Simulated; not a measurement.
# Lu2S4Rb2, a composed functional: a self-consistent calculation at fixed positions

Program: an electronic-structure code (development build), plane waves with its own PAW datasets. The cell is a slab in vacuum. It was generated, and needn't be a real material.

## Input

Lengths are in Å, energies in eV and positions fractional. Keys for the starting density, mixing and convergence are left out.

```yaml
crystal:
  lattice:
    - [8.327021, 0.0, 0.0]
    - [-0.092229, -4.162214, 0.0]
    - [0.0, 0.0, 22.14249099]
  atoms:
    - { symbol: Lu, position: [0.502352, 0.393673, 0.39351361] }
    - { symbol: Lu, position: [0.390173, 0.961543, 0.54109168] }
    - { symbol: S, position: [0.627154, 0.813137, 0.45251204] }
    - { symbol: S, position: [0.504555, 0.360729, 0.60079783] }
    - { symbol: S, position: [0.247674, 0.372878, 0.47793665] }
    - { symbol: S, position: [0.103942, 0.90585, 0.61612269] }
    - { symbol: Rb, position: [0.969332, 0.882049, 0.38387732] }
    - { symbol: Rb, position: [0.876215, 0.400396, 0.53283373] }
kpoints:
  mp_grid: { grid: [2, 4, 1], shift: [0.0, 0.5, 0.0] }
magnetization:
  spin_polarized: false
scf:
  occupations: { method: cold, width: 0.0805 }
  lower_state_search: "off"
hamiltonian:
  pseudopotentials: { kind: paw }
  xc: { exchange: r2scan, correlation: pbesol }
efield:
  axis: 3
  dipole_correction: true
basis:
  ecutwfc: 500
```

## Result

- Free energy: -39721.7109 eV per cell, -4965.2139 eV per atom (its zero depends on the PAW datasets)
- Energy extrapolated to zero smearing: -39721.7137 eV per cell
- Valence electrons: 92
- k-points at the start of the run: 4
- Spin: not polarised

Electrons near each atom are the smooth valence density's integral over a sphere (radii in Å: Lu 1.40, S 1.32, Rb 1.40). The spheres may overlap, only waves up to 11 Å⁻¹ are summed, and the values aren't ionic charges.

| Atom | Electrons |
|---|---|
| Lu 1 | 22.74 |
| Lu 2 | 22.95 |
| S 3 | 5.46 |
| S 4 | 5.36 |
| S 5 | 5.35 |
| S 6 | 4.98 |
| Rb 7 | 7.46 |
| Rb 8 | 7.48 |

Long-wave Fourier components of the smooth valence density, as the integral over the cell of the density times exp(-iG·r), in electrons:

| h k l | d, Å | Re | Im |
|---|---|---|---|
| 0 0 1 | 22.142 | -79.2 | -7.98 |
| 0 0 2 | 11.071 | 47.5 | 9.83 |
| 1 0 0 | 8.325 | -33.2 | -12.4 |
| 1 0 1 | 7.792 | 35.5 | 18.5 |
| 1 0 -1 | 7.792 | 22.9 | 4.89 |
| 0 0 3 | 7.381 | -12.1 | -3.36 |
| 1 0 2 | 6.654 | -29.0 | -19.4 |
| 1 0 -2 | 6.654 | -8.27 | -0.42 |
| 0 0 4 | 5.536 | -12.8 | -9.09 |
| 1 0 3 | 5.523 | 16.5 | 13.9 |
| 1 0 -3 | 5.523 | -5.87 | 1.32 |
| 1 0 4 | 4.610 | -3.08 | -3.87 |
| 1 0 -4 | 4.610 | 16.0 | -7.01 |
| 0 0 5 | 4.428 | 20.7 | 22.6 |

This state isn't known to be the ground state.
